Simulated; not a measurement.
# Pd2Al3, PBE: a self-consistent calculation at fixed positions

Program: an electronic-structure code (development build), plane waves with its own PAW datasets. The cell is a crystal's, with a point defect. It was generated, and needn't be a real material.

## Input

Lengths are in Å, energies in eV and positions fractional. Keys for the starting density, mixing and convergence are left out.

```yaml
crystal:
  lattice:
    - [2.792088, 4.721995, 0.035123]
    - [-2.666561, 4.649522, -0.0059]
    - [0.031827, 0.01309, 4.202703]
  atoms:
    - { symbol: Pd, position: [0.327769, 0.346782, 0.019961] }
    - { symbol: Pd, position: [0.65198, 0.670454, 0.001074] }
    - { symbol: Al, position: [0.498376, 0.521276, 0.452641] }
    - { symbol: Al, position: [0.532897, 0.972257, 0.512836] }
    - { symbol: Al, position: [0.999476, 0.493343, 0.463524] }
kpoints:
  mp_grid: { grid: [4, 4, 4], shift: [0.5, 0.0, 0.5] }
magnetization:
  spin_polarized: false
scf:
  occupations: { method: fermi_dirac, width: 0.1159 }
  lower_state_search: "off"
hamiltonian:
  pseudopotentials: { kind: paw }
  xc: pbe
basis:
  ecutwfc: 420
```

## Result

- Free energy: -15559.0101 eV per cell, -3111.8020 eV per atom (its zero depends on the PAW datasets)
- Energy extrapolated to zero smearing: -15558.9459 eV per cell
- Valence electrons: 45
- k-points at the start of the run: 32
- Spin: not polarised

Electrons near each atom are the smooth valence density's integral over a sphere (radii in Å: Pd 1.40, Al 1.40). The spheres may overlap, only waves up to 11 Å⁻¹ are summed, and the values aren't ionic charges.

| Atom | Electrons |
|---|---|
| Pd 1 | 17.32 |
| Pd 2 | 17.42 |
| Al 3 | 2.34 |
| Al 4 | 2.22 |
| Al 5 | 2.19 |

Long-wave Fourier components of the smooth valence density, as its integral over the cell times exp(-iG·r), in electrons:

| h k l | d, Å | Re | Im |
|---|---|---|---|
| 1 0 0 | 4.771 | -17.2 | -0.68 |
| 1 1 0 | 4.684 | -14.8 | -0.36 |
| 0 1 0 | 4.662 | -17.1 | 1.29 |
| 0 0 1 | 4.202 | 24.9 | -2.51 |
| 1 0 1 | 3.179 | -13.3 | -0.08 |
| 1 1 1 | 3.137 | -8.78 | 0.60 |
| 0 1 -1 | 3.137 | -10.8 | -0.76 |
| 1 0 -1 | 3.128 | -10.6 | -1.66 |
| 1 1 -1 | 3.119 | -11.3 | -0.76 |
| 0 1 1 | 3.106 | -13.0 | 1.86 |
| 2 1 0 | 2.742 | 21.2 | 1.55 |
| 1 -1 0 | 2.728 | 21.2 | 2.69 |
| 1 2 0 | 2.680 | 20.9 | -0.94 |
| 2 0 0 | 2.385 | -8.08 | -1.10 |

This state isn't known to be the ground state.
